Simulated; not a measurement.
# Ti2Li4, PBE with spin-orbit coupling: a self-consistent calculation at fixed positions

Program: an electronic-structure code (development build), plane waves with its own PAW datasets. The cell is a known structure type with other elements put in, at an estimated volume. It was generated, and needn't be a real material.

## Input

Lengths are in Å, energies in eV and positions fractional. Keys for the starting density, mixing and convergence are left out.

```yaml
crystal:
  lattice:
    - [2.12261921, 3.67648448, 0.0]
    - [6.36785563, -3.67648448, 0.0]
    - [0.0, 0.0, 2.73899301]
  atoms:
    - { symbol: Ti, position: [0.0, 0.0, 0.0], spin: 1, spin_axis: [0.0, 0.0, 1.0] }
    - { symbol: Ti, position: [0.5, 0.5, 0.0], spin: 1, spin_axis: [0.0, 0.0, 1.0] }
    - { symbol: Li, position: [0.0, 0.3333, 0.5] }
    - { symbol: Li, position: [0.5, 0.8333, 0.5] }
    - { symbol: Li, position: [0.49995, 0.16665, 0.5] }
    - { symbol: Li, position: [0.99995, 0.66665, 0.5] }
kpoints:
  mp_grid: { grid: [4, 3, 7], shift: [0.5, 0.5, 0.0] }
magnetization:
  noncollinear: true
  spin_orbit: true
scf:
  occupations: { method: gaussian, width: 0.168 }
hamiltonian:
  pseudopotentials: { kind: paw_fr }
  xc: pbe
basis:
  ecutwfc: 420
```

## Result

- Free energy: -5815.3257 eV per cell, -969.2209 eV per atom (its zero depends on the PAW datasets)
- Energy extrapolated to zero smearing: -5815.2999 eV per cell
- Valence electrons: 36
- k-points at the start of the run: 48
- Spin: spinor wavefunctions, with every site's spin moment under 0.01 μB

Electrons near each atom are the smooth valence density's integral over a sphere (radii in Å: Ti 1.40, Li 1.40). The spheres may overlap, only waves up to 11 Å⁻¹ are summed, and the values aren't ionic charges.

| Atom | Electrons |
|---|---|
| Ti 1 | 10.79 |
| Ti 2 | 10.79 |
| Li 3 | 3.05 |
| Li 4 | 3.05 |
| Li 5 | 3.05 |
| Li 6 | 3.05 |

Long-wave Fourier components of the smooth valence density, as its integral over the cell times exp(-iG·r), in electrons:

| h k l | d, Å | Re | Im |
|---|---|---|---|
| 1 -1 0 | 3.676 | 12.6 | 0.00 |
| 1 1 0 | 3.676 | 12.6 | 0.00 |
| 0 2 0 | 3.676 | 12.6 | 0.00 |
| 0 0 1 | 2.739 | 5.99 | 0.00 |
| 1 -1 1 | 2.196 | 13.8 | 0.00 |
| 1 -1 -1 | 2.196 | 13.8 | 0.00 |
| 1 1 1 | 2.196 | 13.8 | 0.00 |
| 1 1 -1 | 2.196 | 13.8 | 0.00 |
| 0 2 1 | 2.196 | 13.8 | 0.00 |
| 0 2 -1 | 2.196 | 13.8 | 0.00 |
| 2 0 0 | 2.123 | 16.6 | 0.00 |
| 1 -3 0 | 2.123 | 16.7 | 0.00 |
| 1 3 0 | 2.123 | 16.7 | 0.00 |
| 2 -2 0 | 1.838 | 6.04 | 0.00 |

This state isn't known to be the ground state.
